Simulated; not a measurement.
# Bi2Ag2O8, a composed functional: a self-consistent calculation at fixed positions

Program: an electronic-structure code (development build), plane waves with its own PAW datasets. The cell is a known structure type with other elements put in, then strained and with its atoms displaced. It was generated, and needn't be a real material.

## Input

Lengths are in Å, energies in eV and positions fractional. Keys for the starting density, mixing and convergence are left out.

```yaml
crystal:
  lattice:
    - [3.897175, -0.007723, 0.036002]
    - [1.963408, -7.6451, 0.046283]
    - [-0.051691, 0.021161, -5.670642]
  atoms:
    - { symbol: Bi, position: [0.313549, 0.364567, 0.747355] }
    - { symbol: Bi, position: [0.681956, 0.63515, 0.253444] }
    - { symbol: Ag, position: [0.074472, 0.843527, 0.748108] }
    - { symbol: Ag, position: [0.915382, 0.165974, 0.258765] }
    - { symbol: O, position: [0.996121, 0.997353, 0.0048] }
    - { symbol: O, position: [0.003067, 0.997505, 0.495506] }
    - { symbol: O, position: [0.618416, 0.779178, 0.753535] }
    - { symbol: O, position: [0.391615, 0.22339, 0.248877] }
    - { symbol: O, position: [0.183338, 0.647024, 0.509879] }
    - { symbol: O, position: [0.82734, 0.35639, 0.00839] }
    - { symbol: O, position: [0.82352, 0.353679, 0.494077] }
    - { symbol: O, position: [0.178775, 0.652356, 0.991511] }
kpoints:
  mp_grid: { grid: [5, 3, 3], shift: [0.0, 0.0, 0.5] }
magnetization:
  spin_polarized: false
scf:
  occupations: { method: fermi_dirac, width: 0.0291 }
  lower_state_search: "off"
hamiltonian:
  pseudopotentials: { kind: paw }
  xc: { exchange: r2scan, correlation: pbe }
basis:
  ecutwfc: 500
```

## Result

- Free energy: -44553.6049 eV per cell, -3712.8004 eV per atom (its zero depends on the PAW datasets)
- Energy extrapolated to zero smearing: -44553.5976 eV per cell
- Valence electrons: 116
- k-points at the start of the run: 23
- Spin: not polarised

Electrons near each atom are the smooth valence density's integral over a sphere (radii in Å: Bi 1.40, Ag 1.40, O 0.95). The spheres may overlap, only waves up to 11 Å⁻¹ are summed, and the values aren't ionic charges.

| Atom | Electrons |
|---|---|
| Bi 1 | 12.38 |
| Bi 2 | 12.37 |
| Ag 3 | 18.99 |
| Ag 4 | 18.95 |
| O 5 | 5.68 |
| O 6 | 5.71 |
| O 7 | 5.56 |
| O 8 | 5.58 |
| O 9 | 5.61 |
| O 10 | 5.60 |
| O 11 | 5.64 |
| O 12 | 5.59 |

Long-wave Fourier components of the smooth valence density, as its integral over the cell times exp(-iG·r), in electrons:

| h k l | d, Å | Re | Im |
|---|---|---|---|
| 0 1 0 | 7.641 | 0.94 | -0.19 |
| 0 0 1 | 5.670 | -1.37 | -0.19 |
| 0 1 -1 | 4.569 | 21.1 | 0.29 |
| 0 1 1 | 4.537 | -21.4 | 1.26 |
| 0 2 0 | 3.821 | -19.9 | 1.41 |
| 1 1 0 | 3.779 | 28.0 | 0.11 |
| 1 0 0 | 3.772 | 28.4 | 0.76 |
| 0 2 -1 | 3.179 | 41.7 | -0.39 |
| 1 1 -1 | 3.174 | 21.5 | 1.03 |
| 1 0 -1 | 3.164 | -22.5 | -0.62 |
| 0 2 1 | 3.158 | -41.1 | 1.73 |
| 1 0 1 | 3.118 | 21.2 | 0.49 |
| 1 1 1 | 3.117 | -22.9 | -0.26 |
| 1 2 0 | 3.101 | 12.2 | 1.21 |

This state isn't known to be the ground state.
